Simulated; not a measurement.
# BAl2N, PBE: a self-consistent calculation at fixed positions

Program: an electronic-structure code (development build), plane waves with its own PAW datasets. The cell is disordered. It was generated, and needn't be a real material.

## Input

Lengths are in Å, energies in eV and positions fractional. Keys for the starting density, mixing and convergence are left out.

```yaml
crystal:
  lattice:
    - [3.669416, -0.225208, -0.073495]
    - [-0.186605, 3.760999, -0.266606]
    - [-0.629899, 0.233664, 2.690223]
  atoms:
    - { symbol: B, position: [0.64989, 0.817483, 0.759137] }
    - { symbol: Al, position: [0.163644, 0.465821, 0.773873] }
    - { symbol: Al, position: [0.158682, 0.967035, 0.272117] }
    - { symbol: "N", position: [0.690266, 0.209161, 0.315079] }
kpoints:
  mp_grid: { grid: [5, 5, 7], shift: [0.5, 0.5, 0.0] }
magnetization:
  spin_polarized: false
scf:
  occupations: { method: fermi_dirac }
  lower_state_search: "off"
hamiltonian:
  pseudopotentials: { kind: paw }
  xc: pbe
basis:
  ecutwfc: 420
```

## Result

- Free energy: -1610.2460 eV per cell, -402.5615 eV per atom (its zero depends on the PAW datasets)
- Energy extrapolated to zero smearing: -1610.2294 eV per cell
- Valence electrons: 14
- k-points at the start of the run: 88
- Spin: not polarised

Electrons near each atom are the smooth valence density's integral over a sphere (radii in Å: B 1.15, Al 1.40, N 1.02). The spheres may overlap, only waves up to 11 Å⁻¹ are summed, and the values aren't ionic charges.

| Atom | Electrons |
|---|---|
| B 1 | 2.88 |
| Al 2 | 3.02 |
| Al 3 | 3.40 |
| N 4 | 4.84 |

Long-wave Fourier components of the smooth valence density, as its integral over the cell times exp(-iG·r), in electrons:

| h k l | d, Å | Re | Im |
|---|---|---|---|
| 0 1 0 | 3.753 | 1.69 | -2.07 |
| 1 0 0 | 3.539 | -1.38 | 3.23 |
| 1 -1 0 | 2.722 | -2.46 | 0.57 |
| 0 0 1 | 2.684 | -1.11 | -1.67 |
| 1 0 -1 | 2.454 | -1.23 | -1.33 |
| 1 1 0 | 2.449 | 1.43 | 1.38 |
| 0 1 -1 | 2.184 | 2.62 | 1.17 |
| 0 1 1 | 2.182 | -3.00 | 0.80 |
| 1 -1 -1 | 2.126 | 1.64 | -2.37 |
| 1 1 -1 | 1.989 | -2.14 | 1.32 |
| 1 0 1 | 1.920 | 1.67 | -0.22 |
| 0 2 0 | 1.876 | -2.30 | -0.85 |
| 2 0 0 | 1.770 | -1.07 | -0.89 |
| 1 -1 1 | 1.751 | 0.71 | 1.60 |

This state isn't known to be the ground state.
